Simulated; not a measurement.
# Mo2As4, HSE06: a self-consistent calculation at fixed positions

Program: an electronic-structure code (development build), plane waves with its own PAW datasets. The cell matches entry 1528382 of the Crystallography Open Database, at 1.026 times its volume per atom.

## Input

Lengths are in Å, energies in eV and positions fractional. Keys for the starting density, mixing and convergence are left out.

```yaml
crystal:
  lattice:
    - [0.0, 3.328125, 0.0]
    - [4.572138, -1.664063, 0.0]
    - [-0.756967, 1.664063, -6.784665]
  atoms:
    - { symbol: Mo, position: [0.8452, 0.3922, 0.7018] }
    - { symbol: Mo, position: [0.1548, 0.6078, 0.2982] }
    - { symbol: As, position: [0.1665, 0.2568, 0.9688] }
    - { symbol: As, position: [0.8785, 0.7432, 0.0312] }
    - { symbol: As, position: [0.5933, 0.8021, 0.6067] }
    - { symbol: As, position: [0.3979, 0.1979, 0.3933] }
kpoints:
  mp_grid: { grid: [4, 2, 2], shift: [0, 0, 0] }
magnetization:
  spin_polarized: false
scf:
  occupations: { method: gaussian, width: 0.056 }
hamiltonian:
  pseudopotentials: { kind: paw }
  xc: hse06
basis:
  ecutwfc: 420
```

## Result

The hybrid ran on the mesh above. Its free energy and density were then corrected to a 6×4×3 mesh, by adding the change that a PBE run showed between the two meshes.

- Free energy: -29346.5964 eV per cell, -4891.0994 eV per atom (its zero depends on the PAW datasets)
- Valence electrons: 88
- k-points at the start of the run: 12
- Spin: not polarised

Electrons near each atom are the smooth valence density's integral over a sphere (radii in Å: Mo 1.40, As 1.40). The spheres may overlap, only waves up to 11 Å⁻¹ are summed, and the values aren't ionic charges.

| Atom | Electrons |
|---|---|
| Mo 1 | 12.77 |
| Mo 2 | 12.77 |
| As 3 | 14.27 |
| As 4 | 14.27 |
| As 5 | 14.17 |
| As 6 | 14.17 |

Long-wave Fourier components of the smooth valence density, as the integral over the cell of the density times exp(-iG·r), in electrons:

| h k l | d, Å | Re | Im |
|---|---|---|---|
| 0 0 1 | 6.785 | -1.95 | 0.00 |
| 0 1 0 | 4.544 | -9.63 | 0.00 |
| 0 1 -1 | 3.985 | -4.83 | 0.00 |
| 0 1 1 | 3.596 | -0.28 | 0.00 |
| 0 0 2 | 3.392 | 10.5 | 0.00 |
| 1 -1 1 | 3.071 | 4.75 | -2.22 |
| 1 0 0 | 3.071 | 4.74 | -2.22 |
| 1 0 1 | 3.020 | 5.96 | -2.00 |
| 1 -1 0 | 3.020 | 5.96 | -2.00 |
| 0 1 -2 | 2.876 | -10.1 | 0.00 |
| 1 0 -1 | 2.618 | 34.5 | -0.65 |
| 1 -1 2 | 2.618 | 34.5 | -0.65 |
| 0 1 2 | 2.584 | 27.8 | 0.00 |
| 1 0 2 | 2.526 | 21.9 | -2.00 |

This state isn't known to be the ground state.
